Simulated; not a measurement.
# DyNb6Sn6, PBE: a self-consistent calculation at fixed positions

Program: an electronic-structure code (development build), plane waves with its own PAW datasets. The cell is disordered. It was generated, and needn't be a real material.

## Input

Lengths are in Å, energies in eV and positions fractional. Keys for the starting density, mixing and convergence are left out.

```yaml
crystal:
  lattice:
    - [5.878834, 1.230505, 0.154102]
    - [0.072322, 7.723539, -0.214516]
    - [0.14734, -0.574015, 6.64141]
  atoms:
    - { symbol: Dy, position: [0.278268, 0.87805, 0.516261] }
    - { symbol: Nb, position: [0.8251, 0.006959, 0.305749] }
    - { symbol: Nb, position: [0.624645, 0.318514, 0.101855] }
    - { symbol: Nb, position: [0.783635, 0.612274, 0.559524] }
    - { symbol: Nb, position: [0.383364, 0.595206, 0.819525] }
    - { symbol: Nb, position: [0.636251, 0.702859, 0.160355] }
    - { symbol: Nb, position: [0.993521, 0.443754, 0.903216] }
    - { symbol: Sn, position: [0.127055, 0.945577, 0.958768] }
    - { symbol: Sn, position: [0.21437, 0.561934, 0.242507] }
    - { symbol: Sn, position: [0.41631, 0.314479, 0.484983] }
    - { symbol: Sn, position: [0.374548, 0.158984, 0.818491] }
    - { symbol: Sn, position: [0.784159, 0.196071, 0.691838] }
    - { symbol: Sn, position: [0.105797, 0.242169, 0.227136] }
kpoints:
  mp_grid: { grid: [3, 3, 3], shift: [0.5, 0.0, 0.5] }
magnetization:
  spin_polarized: false
scf:
  occupations: { method: fermi_dirac }
  lower_state_search: "off"
hamiltonian:
  pseudopotentials: { kind: paw }
  xc: pbe
basis:
  ecutwfc: 420
```

## Result

- Free energy: -74051.5003 eV per cell, -5696.2693 eV per atom (its zero depends on the PAW datasets)
- Energy extrapolated to zero smearing: -74050.9693 eV per cell
- Valence electrons: 182
- k-points at the start of the run: 14
- Spin: not polarised

Electrons near each atom are the smooth valence density's integral over a sphere (radii in Å: Dy 1.40, Nb 1.40, Sn 1.40). The spheres may overlap, only waves up to 11 Å⁻¹ are summed, and the values aren't ionic charges.

| Atom | Electrons |
|---|---|
| Dy 1 | 18.02 |
| Nb 2 | 11.31 |
| Nb 3 | 11.40 |
| Nb 4 | 11.04 |
| Nb 5 | 11.29 |
| Nb 6 | 11.24 |
| Nb 7 | 11.43 |
| Sn 8 | 12.45 |
| Sn 9 | 12.54 |
| Sn 10 | 12.61 |
| Sn 11 | 12.66 |
| Sn 12 | 12.53 |
| Sn 13 | 12.58 |

Long-wave Fourier components of the smooth valence density, as its integral over the cell times exp(-iG·r), in electrons:

| h k l | d, Å | Re | Im |
|---|---|---|---|
| 0 1 0 | 7.492 | -5.82 | -14.9 |
| 0 0 1 | 6.615 | -0.33 | -3.99 |
| 1 0 0 | 5.861 | -3.72 | -18.0 |
| 0 1 -1 | 5.291 | -14.6 | -10.7 |
| 1 1 0 | 5.199 | 15.5 | -6.90 |
| 0 1 1 | 4.682 | -3.75 | -4.45 |
| 1 0 1 | 4.513 | 12.8 | -7.44 |
| 1 0 -1 | 4.271 | 5.83 | 8.39 |
| 1 -1 0 | 4.194 | 1.08 | -5.76 |
| 1 1 -1 | 4.161 | -8.50 | -6.95 |
| 1 1 1 | 4.018 | 6.96 | -0.13 |
| 0 2 0 | 3.746 | -6.08 | -4.64 |
| 1 -1 1 | 3.729 | 24.0 | -10.1 |
| 1 2 0 | 3.524 | 37.9 | -3.75 |

This state isn't known to be the ground state.
